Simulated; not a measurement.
# S2Ir4, BLYP: a self-consistent calculation at fixed positions

Program: an electronic-structure code (development build), plane waves with its own PAW datasets. The cell is a known structure type with other elements put in, at an estimated volume. It was generated, and needn't be a real material.

## Input

Lengths are in Å, energies in eV and positions fractional. Keys for the starting density, mixing and convergence are left out.

```yaml
crystal:
  lattice:
    - [0.0, 3.620264, 3.620264]
    - [3.620264, 0.0, 3.620264]
    - [3.620264, 3.620264, 0.0]
  atoms:
    - { symbol: S, position: [0.0, 0.0, 0.0] }
    - { symbol: S, position: [0.25, 0.25, 0.25] }
    - { symbol: Ir, position: [0.625, 0.625, 0.625] }
    - { symbol: Ir, position: [0.125, 0.625, 0.625] }
    - { symbol: Ir, position: [0.625, 0.625, 0.125] }
    - { symbol: Ir, position: [0.625, 0.125, 0.625] }
kpoints:
  mp_grid: { grid: [4, 4, 4], shift: [0.0, 0.0, 0.0] }
magnetization:
  spin_polarized: false
scf:
  occupations: { method: fermi_dirac, width: 0.0241 }
  lower_state_search: "off"
hamiltonian:
  pseudopotentials: { kind: paw }
  xc: blyp
basis:
  ecutwfc: 420
```

## Result

- Free energy: -49648.0627 eV per cell, -8274.6771 eV per atom (its zero depends on the PAW datasets)
- Energy extrapolated to zero smearing: -49648.0500 eV per cell
- Valence electrons: 80
- k-points at the start of the run: 8
- Spin: not polarised

Electrons near each atom are the smooth valence density's integral over a sphere (radii in Å: S 1.32, Ir 1.40). The spheres may overlap, only waves up to 11 Å⁻¹ are summed, and the values aren't ionic charges.

| Atom | Electrons |
|---|---|
| S 1 | 5.02 |
| S 2 | 5.02 |
| Ir 3 | 16.22 |
| Ir 4 | 16.22 |
| Ir 5 | 16.22 |
| Ir 6 | 16.22 |

Long-wave Fourier components of the smooth valence density, as its integral over the cell times exp(-iG·r), in electrons:

| h k l | d, Å | Re | Im |
|---|---|---|---|
| 1 1 1 | 4.180 | -14.1 | -14.1 |
| 0 0 1 | 4.180 | -14.1 | 14.1 |
| 0 1 0 | 4.180 | -14.1 | 14.1 |
| 1 0 0 | 4.180 | -14.1 | 14.1 |
| 0 1 -1 | 2.560 | 3.64 | 0.00 |
| 1 0 -1 | 2.560 | 3.64 | 0.00 |
| 1 1 2 | 2.560 | 3.64 | 0.00 |
| 1 2 1 | 2.560 | 3.64 | 0.00 |
| 1 -1 0 | 2.560 | 3.64 | 0.00 |
| 2 1 1 | 2.560 | 3.64 | 0.00 |
| 2 2 1 | 2.183 | 10.5 | -10.5 |
| 0 1 2 | 2.183 | 10.5 | 10.5 |
| 0 2 1 | 2.183 | 10.5 | 10.5 |
| 1 0 2 | 2.183 | 10.5 | 10.5 |

This state isn't known to be the ground state.
